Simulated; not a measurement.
# Sr2Fe4P3, a composed functional: a self-consistent calculation at fixed positions

Program: an electronic-structure code (development build), plane waves with its own PAW datasets. The cell is a crystal's, with a point defect. It was generated, and needn't be a real material.

## Input

Lengths are in Å, energies in eV and positions fractional. Keys for the starting density, mixing and convergence are left out.

```yaml
crystal:
  lattice:
    - [-5.529683, 5.757461, 0.247291]
    - [-0.241439, 2.923031, 6.275322]
    - [2.512353, 2.624462, 0.023843]
  atoms:
    - { symbol: Sr, position: [0.004153, 0.000204, 0.03787] }
    - { symbol: Sr, position: [0.498562, 0.950762, 0.076773] }
    - { symbol: Fe, position: [0.375558, 0.523451, 0.238418] }
    - { symbol: Fe, position: [0.900983, 0.454411, 0.316523] }
    - { symbol: Fe, position: [0.15616, 0.496324, 0.713097] }
    - { symbol: Fe, position: [0.623615, 0.504262, 0.735489] }
    - { symbol: P, position: [0.3248, 0.702531, 0.682899] }
    - { symbol: P, position: [0.808851, 0.707044, 0.589266] }
    - { symbol: P, position: [0.168576, 0.291938, 0.325673] }
kpoints:
  mp_grid: { grid: [3, 3, 5], shift: [0.5, 0.0, 0.5] }
magnetization:
  spin_polarized: false
scf:
  occupations: { method: gaussian, width: 0.2441 }
  lower_state_search: "off"
hamiltonian:
  pseudopotentials: { kind: paw }
  xc: { exchange: { rpbe: 0.58, rpw86: 0.42 }, correlation: pbe }
basis:
  ecutwfc: 420
```

## Result

- Free energy: -27393.6550 eV per cell, -3043.7394 eV per atom (its zero depends on the PAW datasets)
- Energy extrapolated to zero smearing: -27393.4488 eV per cell
- Valence electrons: 99
- k-points at the start of the run: 23
- Spin: not polarised

Electrons near each atom are the smooth valence density's integral over a sphere (radii in Å: Sr 1.40, Fe 1.40, P 1.39). The spheres may overlap, only waves up to 11 Å⁻¹ are summed, and the values aren't ionic charges.

| Atom | Electrons |
|---|---|
| Sr 1 | 8.03 |
| Sr 2 | 8.10 |
| Fe 3 | 16.12 |
| Fe 4 | 16.06 |
| Fe 5 | 16.05 |
| Fe 6 | 15.61 |
| P 7 | 5.31 |
| P 8 | 4.75 |
| P 9 | 5.10 |

Long-wave Fourier components of the smooth valence density, as its integral over the cell times exp(-iG·r), in electrons:

| h k l | d, Å | Re | Im |
|---|---|---|---|
| 1 0 0 | 7.446 | 0.86 | -7.65 |
| 0 1 0 | 6.192 | -45.8 | 4.31 |
| 1 1 0 | 5.922 | 1.10 | -5.40 |
| 1 -1 0 | 4.092 | 0.61 | 12.5 |
| 2 1 0 | 3.862 | 9.03 | -1.73 |
| 2 0 0 | 3.723 | 6.16 | 1.71 |
| 0 1 1 | 3.494 | 12.8 | -4.13 |
| 0 0 1 | 3.473 | -2.23 | -1.90 |
| 1 1 1 | 3.342 | 3.61 | 4.06 |
| 1 2 0 | 3.312 | -6.17 | 3.80 |
| 1 0 -1 | 3.231 | -4.03 | 0.39 |
| 0 2 0 | 3.096 | 47.7 | 4.49 |
| 1 0 1 | 3.070 | -6.97 | -4.71 |
| 1 -1 -1 | 3.010 | -0.29 | -3.24 |

This state isn't known to be the ground state.
